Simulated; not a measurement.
# Hg10La5, a composed functional: a self-consistent calculation at fixed positions

Program: an electronic-structure code (development build), plane waves with its own PAW datasets. The cell is a slab in vacuum. It was generated, and needn't be a real material.

## Input

Lengths are in Å, energies in eV and positions fractional. Keys for the starting density, mixing and convergence are left out.

```yaml
crystal:
  lattice:
    - [4.890233, 0.0, 0.0]
    - [-2.919454, 5.711346, 0.0]
    - [0.0, 0.0, 28.63129893]
  atoms:
    - { symbol: Hg, position: [0.573059, 0.187062, 0.2968779] }
    - { symbol: Hg, position: [0.369312, 0.755488, 0.39524055] }
    - { symbol: Hg, position: [0.177182, 0.390148, 0.48232423] }
    - { symbol: Hg, position: [0.95624, 0.971545, 0.59128524] }
    - { symbol: Hg, position: [0.747126, 0.562067, 0.68826111] }
    - { symbol: Hg, position: [0.207596, 0.406963, 0.31997702] }
    - { symbol: Hg, position: [0.034551, 0.021197, 0.41085225] }
    - { symbol: Hg, position: [0.801948, 0.604483, 0.51293963] }
    - { symbol: Hg, position: [0.580781, 0.211014, 0.60356325] }
    - { symbol: Hg, position: [0.350059, 0.80916, 0.7031221] }
    - { symbol: La, position: [0.870574, 0.795494, 0.30235322] }
    - { symbol: La, position: [0.675466, 0.387943, 0.40524164] }
    - { symbol: La, position: [0.453782, 0.997821, 0.50116816] }
    - { symbol: La, position: [0.232683, 0.576727, 0.59908367] }
    - { symbol: La, position: [0.037641, 0.176227, 0.70132119] }
kpoints:
  mp_grid: { grid: [4, 3, 1], shift: [0.0, 0.0, 0.0] }
magnetization:
  spin_polarized: false
scf:
  occupations: { method: fermi_dirac, width: 0.0313 }
  lower_state_search: "off"
hamiltonian:
  pseudopotentials: { kind: paw }
  xc:
    exchange: { pbe: { weight: 1.0, kappa: 1.004, mu: 0.1418 } }
    correlation: lda
efield:
  axis: 3
  dipole_correction: true
  amplitude: 0.005
basis:
  ecutwfc: 420
```

## Result

- Free energy: -168993.6413 eV per cell, -11266.2428 eV per atom (its zero depends on the PAW datasets)
- Energy extrapolated to zero smearing: -168993.6124 eV per cell
- Valence electrons: 255
- k-points at the start of the run: 7
- Spin: not polarised

Electrons near each atom are the smooth valence density's integral over a sphere (radii in Å: Hg 1.40, La 1.40). The spheres may overlap, only waves up to 11 Å⁻¹ are summed, and the values aren't ionic charges.

| Atom | Electrons |
|---|---|
| Hg 1 | 18.67 |
| Hg 2 | 18.70 |
| Hg 3 | 18.72 |
| Hg 4 | 18.70 |
| Hg 5 | 18.68 |
| Hg 6 | 18.70 |
| Hg 7 | 18.72 |
| Hg 8 | 18.72 |
| Hg 9 | 18.74 |
| Hg 10 | 18.69 |
| La 11 | 8.18 |
| La 12 | 8.28 |
| La 13 | 8.24 |
| La 14 | 8.24 |
| La 15 | 8.18 |

Long-wave Fourier components of the smooth valence density, as its integral over the cell times exp(-iG·r), in electrons:

| h k l | d, Å | Re | Im |
|---|---|---|---|
| 0 0 1 | 28.631 | -168 | 0.33 |
| 0 0 2 | 14.316 | 6.99 | 2.41 |
| 0 0 3 | 9.544 | 59.4 | -4.90 |
| 0 0 4 | 7.158 | -9.85 | 2.73 |
| 0 0 5 | 5.726 | -36.2 | 1.32 |
| 0 1 0 | 5.711 | -5.02 | -2.87 |
| 0 1 1 | 5.601 | -17.4 | 2.96 |
| 0 1 -1 | 5.601 | 24.8 | 0.71 |
| 0 1 2 | 5.305 | 3.14 | -3.38 |
| 0 1 -2 | 5.305 | -7.30 | 3.97 |
| 0 1 3 | 4.901 | 35.3 | 3.94 |
| 0 1 -3 | 4.901 | -21.4 | -7.08 |
| 0 0 6 | 4.772 | 4.12 | -0.45 |
| 1 -1 0 | 4.623 | -0.20 | -7.40 |

This state isn't known to be the ground state.
